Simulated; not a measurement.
# B8Ag3, a composed functional: a self-consistent calculation at fixed positions

Program: an electronic-structure code (development build), plane waves with its own PAW datasets. The cell is a crystal's, with a point defect. It was generated, and needn't be a real material.

## Input

Lengths are in Å, energies in eV and positions fractional. Keys for the starting density, mixing and convergence are left out.

```yaml
crystal:
  lattice:
    - [6.002503, 0.034195, 0.154853]
    - [-2.971638, 5.297234, -0.047435]
    - [0.083621, 0.018701, 3.185293]
  atoms:
    - { symbol: B, position: [0.151158, 0.331934, 0.521678] }
    - { symbol: B, position: [0.136858, 0.827962, 0.547781] }
    - { symbol: B, position: [0.695839, 0.362229, 0.490331] }
    - { symbol: B, position: [0.662058, 0.835721, 0.543255] }
    - { symbol: B, position: [0.373632, 0.163905, 0.464685] }
    - { symbol: B, position: [0.31177, 0.654237, 0.46504] }
    - { symbol: B, position: [0.851281, 0.159353, 0.48669] }
    - { symbol: B, position: [0.834861, 0.673916, 0.498317] }
    - { symbol: Ag, position: [0.048672, 0.527566, 0.997887] }
    - { symbol: Ag, position: [0.462981, 0.978696, 0.993601] }
    - { symbol: Ag, position: [0.515178, 0.496274, 0.97729] }
kpoints:
  mp_grid: { grid: [4, 4, 6], shift: [0.0, 0.5, 0.5] }
magnetization:
  spin_polarized: false
scf:
  occupations: { method: fermi_dirac, width: 0.0583 }
  lower_state_search: "off"
hamiltonian:
  pseudopotentials: { kind: paw }
  xc: { exchange: slater, correlation: none }
basis:
  ecutwfc: 420
```

## Result

- Free energy: -23126.7571 eV per cell, -2102.4325 eV per atom (its zero depends on the PAW datasets)
- Energy extrapolated to zero smearing: -23126.7332 eV per cell
- Valence electrons: 81
- k-points at the start of the run: 48
- Spin: not polarised

Electrons near each atom are the smooth valence density's integral over a sphere (radii in Å: B 1.15, Ag 1.40). The spheres may overlap, only waves up to 11 Å⁻¹ are summed, and the values aren't ionic charges.

| Atom | Electrons |
|---|---|
| B 1 | 3.29 |
| B 2 | 3.31 |
| B 3 | 3.38 |
| B 4 | 3.17 |
| B 5 | 3.18 |
| B 6 | 3.49 |
| B 7 | 3.17 |
| B 8 | 3.50 |
| Ag 9 | 18.86 |
| Ag 10 | 18.69 |
| Ag 11 | 18.60 |

Long-wave Fourier components of the smooth valence density, as its integral over the cell times exp(-iG·r), in electrons:

| h k l | d, Å | Re | Im |
|---|---|---|---|
| 0 1 0 | 5.314 | -16.5 | 4.93 |
| 1 0 0 | 5.247 | -15.6 | -6.51 |
| 1 -1 0 | 5.198 | -16.3 | -1.50 |
| 0 0 1 | 3.182 | 26.8 | 2.72 |
| 1 1 0 | 3.065 | -10.5 | 0.66 |
| 1 -2 0 | 3.036 | -12.5 | 2.54 |
| 2 -1 0 | 2.998 | -11.3 | 12.9 |
| 1 0 1 | 2.784 | -12.6 | -7.19 |
| 1 -1 1 | 2.763 | -11.5 | 0.35 |
| 0 1 1 | 2.743 | -11.9 | 2.09 |
| 0 1 -1 | 2.717 | -10.5 | 4.24 |
| 1 -1 -1 | 2.667 | -11.4 | -2.13 |
| 1 0 -1 | 2.661 | -11.8 | -3.92 |
| 0 2 0 | 2.657 | 29.1 | -0.36 |

This state isn't known to be the ground state.
